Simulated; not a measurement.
# Se4Au2O10, r2SCAN: a self-consistent calculation at fixed positions

Program: an electronic-structure code (development build), plane waves with its own PAW datasets. The cell is a known structure type with other elements put in, at an estimated volume, with no exact symmetry. It was generated, and needn't be a real material.

## Input

Lengths are in Å, energies in eV and positions fractional. Keys for the starting density, mixing and convergence are left out.

```yaml
crystal:
  lattice:
    - [0.06072392, 5.53752237, 0.01626562]
    - [6.035001, -2.70203343, 0.02978183]
    - [2.1581561, 0.00413258, -6.71949246]
  atoms:
    - { symbol: Se, position: [0.437068, 0.713286, 0.308943] }
    - { symbol: Se, position: [0.73511, 0.270646, 0.180618] }
    - { symbol: Se, position: [0.573086, 0.308252, 0.678659] }
    - { symbol: Se, position: [0.290983, 0.713974, 0.795655] }
    - { symbol: Au, position: [0.026006, 0.004291, 0.51841] }
    - { symbol: Au, position: [6.8e-05, 0.990022, 0.011276] }
    - { symbol: O, position: [0.636271, 0.73664, 0.511615] }
    - { symbol: O, position: [0.873972, 0.25726, 0.985599] }
    - { symbol: O, position: [0.330492, 0.250352, 0.488554] }
    - { symbol: O, position: [0.07404, 0.741603, 0.991998] }
    - { symbol: O, position: [0.450492, 0.015764, 0.22475] }
    - { symbol: O, position: [0.55616, 0.005873, 0.762049] }
    - { symbol: O, position: [0.640082, 0.756498, 0.119495] }
    - { symbol: O, position: [0.925981, 0.261652, 0.363081] }
    - { symbol: O, position: [0.363655, 0.263999, 0.860186] }
    - { symbol: O, position: [0.090784, 0.756675, 0.613841] }
kpoints:
  mp_grid: { grid: [4, 3, 3], shift: [0.0, 0.0, 0.0] }
magnetization:
  spin_polarized: false
scf:
  occupations: { method: fermi_dirac }
  lower_state_search: "off"
hamiltonian:
  pseudopotentials: { kind: paw }
  xc: r2scan
basis:
  ecutwfc: 500
```

## Result

- Free energy: -53903.0619 eV per cell, -3368.9414 eV per atom (its zero depends on the PAW datasets)
- Energy extrapolated to zero smearing: -53903.0100 eV per cell
- Valence electrons: 162
- k-points at the start of the run: 19
- Spin: not polarised

Electrons near each atom are the smooth valence density's integral over a sphere (radii in Å: Se 1.40, Au 1.40, O 0.95). The spheres may overlap, only waves up to 11 Å⁻¹ are summed, and the values aren't ionic charges.

| Atom | Electrons |
|---|---|
| Se 1 | 16.20 |
| Se 2 | 17.10 |
| Se 3 | 16.11 |
| Se 4 | 15.68 |
| Au 5 | 18.80 |
| Au 6 | 18.26 |
| O 7 | 5.66 |
| O 8 | 5.89 |
| O 9 | 5.82 |
| O 10 | 5.71 |
| O 11 | 5.79 |
| O 12 | 5.70 |
| O 13 | 5.88 |
| O 14 | 5.83 |
| O 15 | 5.86 |
| O 16 | 5.93 |

Long-wave Fourier components of the smooth valence density, as its integral over the cell times exp(-iG·r), in electrons:

| h k l | d, Å | Re | Im |
|---|---|---|---|
| 0 0 1 | 6.733 | 0.02 | 1.82 |
| 0 1 0 | 5.785 | 29.1 | 0.13 |
| 0 1 1 | 5.231 | 1.13 | -1.98 |
| 1 0 0 | 5.039 | -3.26 | -0.81 |
| 1 -1 0 | 4.951 | -2.04 | -0.60 |
| 1 0 1 | 4.301 | 29.1 | 5.20 |
| 1 -1 -1 | 4.270 | -35.5 | -0.52 |
| 0 1 -1 | 3.854 | 4.20 | 1.93 |
| 1 0 -1 | 3.811 | -8.27 | 7.29 |
| 1 -1 1 | 3.756 | 7.29 | 3.60 |
| 0 1 2 | 3.384 | 12.8 | -5.28 |
| 0 0 2 | 3.366 | 1.79 | -7.90 |
| 1 1 1 | 3.211 | -21.7 | 8.09 |
| 1 1 0 | 3.199 | 47.5 | -3.12 |

This state isn't known to be the ground state.
